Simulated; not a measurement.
# CeHg2, r2SCAN: a self-consistent calculation at fixed positions

Program: an electronic-structure code (development build), plane waves with its own PAW datasets. The cell is strained, with displaced atoms. It was generated, and needn't be a real material.

## Input

Lengths are in Å, energies in eV and positions fractional. Keys for the starting density, mixing and convergence are left out.

```yaml
crystal:
  lattice:
    - [4.754076, 0.059314, 0.007714]
    - [-2.32567, 4.225209, -0.006421]
    - [0.005526, -0.00212, 3.510206]
  atoms:
    - { symbol: Ce, position: [0.990548, 0.966634, 0.017957] }
    - { symbol: Hg, position: [0.342399, 0.642913, 0.493411] }
    - { symbol: Hg, position: [0.691254, 0.328692, 0.472934] }
kpoints:
  mp_grid: { grid: [4, 4, 5], shift: [0.5, 0.0, 0.0] }
magnetization:
  spin_polarized: false
scf:
  occupations: { method: fermi_dirac }
  lower_state_search: standard
hamiltonian:
  pseudopotentials: { kind: paw }
  xc: r2scan
basis:
  ecutwfc: 500
```

## Result

- Free energy: -34246.4137 eV per cell, -11415.4712 eV per atom (its zero depends on the PAW datasets)
- Energy extrapolated to zero smearing: -34246.2983 eV per cell
- Valence electrons: 52
- k-points at the start of the run: 40
- Spin: not polarised

Electrons near each atom are the smooth valence density's integral over a sphere (radii in Å: Ce 1.40, Hg 1.40). The spheres may overlap, only waves up to 11 Å⁻¹ are summed, and the values aren't ionic charges.

| Atom | Electrons |
|---|---|
| Ce 1 | 9.32 |
| Hg 2 | 18.80 |
| Hg 3 | 18.80 |

Long-wave Fourier components of the smooth valence density, as the integral over the cell of the density times exp(-iG·r), in electrons:

| h k l | d, Å | Re | Im |
|---|---|---|---|
| 0 1 0 | 4.254 | -10.2 | -0.04 |
| 1 0 0 | 4.193 | -7.12 | 1.94 |
| 1 -1 0 | 4.107 | -8.00 | 1.90 |
| 0 0 1 | 3.510 | -22.2 | -3.63 |
| 0 1 -1 | 2.709 | 17.2 | 0.94 |
| 0 1 1 | 2.706 | 14.7 | 2.53 |
| 1 0 1 | 2.695 | 15.3 | -0.21 |
| 1 0 -1 | 2.689 | 12.4 | -1.26 |
| 1 -1 1 | 2.673 | 13.2 | -1.81 |
| 1 -1 -1 | 2.664 | 15.2 | -3.75 |
| 1 1 0 | 2.462 | 23.3 | 0.46 |
| 1 -2 0 | 2.409 | 21.8 | -6.58 |
| 2 -1 0 | 2.377 | 21.5 | -6.06 |
| 0 2 0 | 2.127 | -4.75 | -0.37 |

This state isn't known to be the ground state. Spin polarisation was switched off, and a magnetic state may lie much lower.
